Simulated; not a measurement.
# P2ZrH2Ga6, PBE: a self-consistent calculation at fixed positions

Program: an electronic-structure code (development build), plane waves with its own PAW datasets. The cell is a known structure type with other elements put in, at an estimated volume. It was generated, and needn't be a real material.

## Input

Lengths are in Å, energies in eV and positions fractional. Keys for the starting density, mixing and convergence are left out.

```yaml
crystal:
  lattice:
    - [6.255825, 0.0, 0.0]
    - [-3.127913, 5.417709, 0.0]
    - [0.0, 0.0, 6.441722]
  atoms:
    - { symbol: P, position: [0.3333, 0.6667, 0.298] }
    - { symbol: P, position: [0.6667, 0.3333, 0.702] }
    - { symbol: Zr, position: [0.0, 0.0, 0.0] }
    - { symbol: H, position: [0.3333, 0.6667, 0.554] }
    - { symbol: H, position: [0.6667, 0.3333, 0.446] }
    - { symbol: Ga, position: [0.18, 0.82, 0.214] }
    - { symbol: Ga, position: [0.18, 0.36, 0.214] }
    - { symbol: Ga, position: [0.64, 0.82, 0.214] }
    - { symbol: Ga, position: [0.82, 0.18, 0.786] }
    - { symbol: Ga, position: [0.82, 0.64, 0.786] }
    - { symbol: Ga, position: [0.36, 0.18, 0.786] }
kpoints:
  mp_grid: { grid: [4, 4, 3], shift: [0.0, 0.0, 0.0] }
magnetization:
  spin_polarized: false
scf:
  occupations: { method: fermi_dirac }
  lower_state_search: "off"
hamiltonian:
  pseudopotentials: { kind: paw }
  xc: pbe
basis:
  ecutwfc: 420
```

## Result

- Free energy: -28397.1548 eV per cell, -2581.5595 eV per atom (its zero depends on the PAW datasets)
- Energy extrapolated to zero smearing: -28397.1126 eV per cell
- Valence electrons: 102
- k-points at the start of the run: 17
- Spin: not polarised

Electrons near each atom are the smooth valence density's integral over a sphere (radii in Å: P 1.39, Zr 1.40, H 0.66, Ga 1.40). The spheres may overlap, only waves up to 11 Å⁻¹ are summed, and the values aren't ionic charges.

| Atom | Electrons |
|---|---|
| P 1 | 7.66 |
| P 2 | 7.66 |
| Zr 3 | 10.88 |
| H 4 | 0.60 |
| H 5 | 0.60 |
| Ga 6 | 12.85 |
| Ga 7 | 12.85 |
| Ga 8 | 12.85 |
| Ga 9 | 12.85 |
| Ga 10 | 12.85 |
| Ga 11 | 12.85 |

Long-wave Fourier components of the smooth valence density, as its integral over the cell times exp(-iG·r), in electrons:

| h k l | d, Å | Re | Im |
|---|---|---|---|
| 0 0 1 | 6.442 | 22.2 | 0.00 |
| 0 1 0 | 5.418 | 10.0 | 0.00 |
| 1 0 0 | 5.418 | 10.0 | 0.00 |
| 1 -1 0 | 5.418 | 10.0 | 0.00 |
| 0 1 1 | 4.146 | 36.4 | 0.00 |
| 0 1 -1 | 4.146 | -14.9 | 0.00 |
| 1 0 1 | 4.146 | -14.9 | 0.00 |
| 1 0 -1 | 4.146 | 36.4 | 0.00 |
| 1 -1 1 | 4.146 | 36.4 | 0.00 |
| 1 -1 -1 | 4.146 | -14.8 | 0.00 |
| 0 0 2 | 3.221 | -46.8 | 0.00 |
| 1 1 0 | 3.128 | -5.52 | 0.00 |
| 1 -2 0 | 3.128 | -5.52 | 0.00 |
| 2 -1 0 | 3.128 | -5.52 | 0.00 |

This state isn't known to be the ground state.
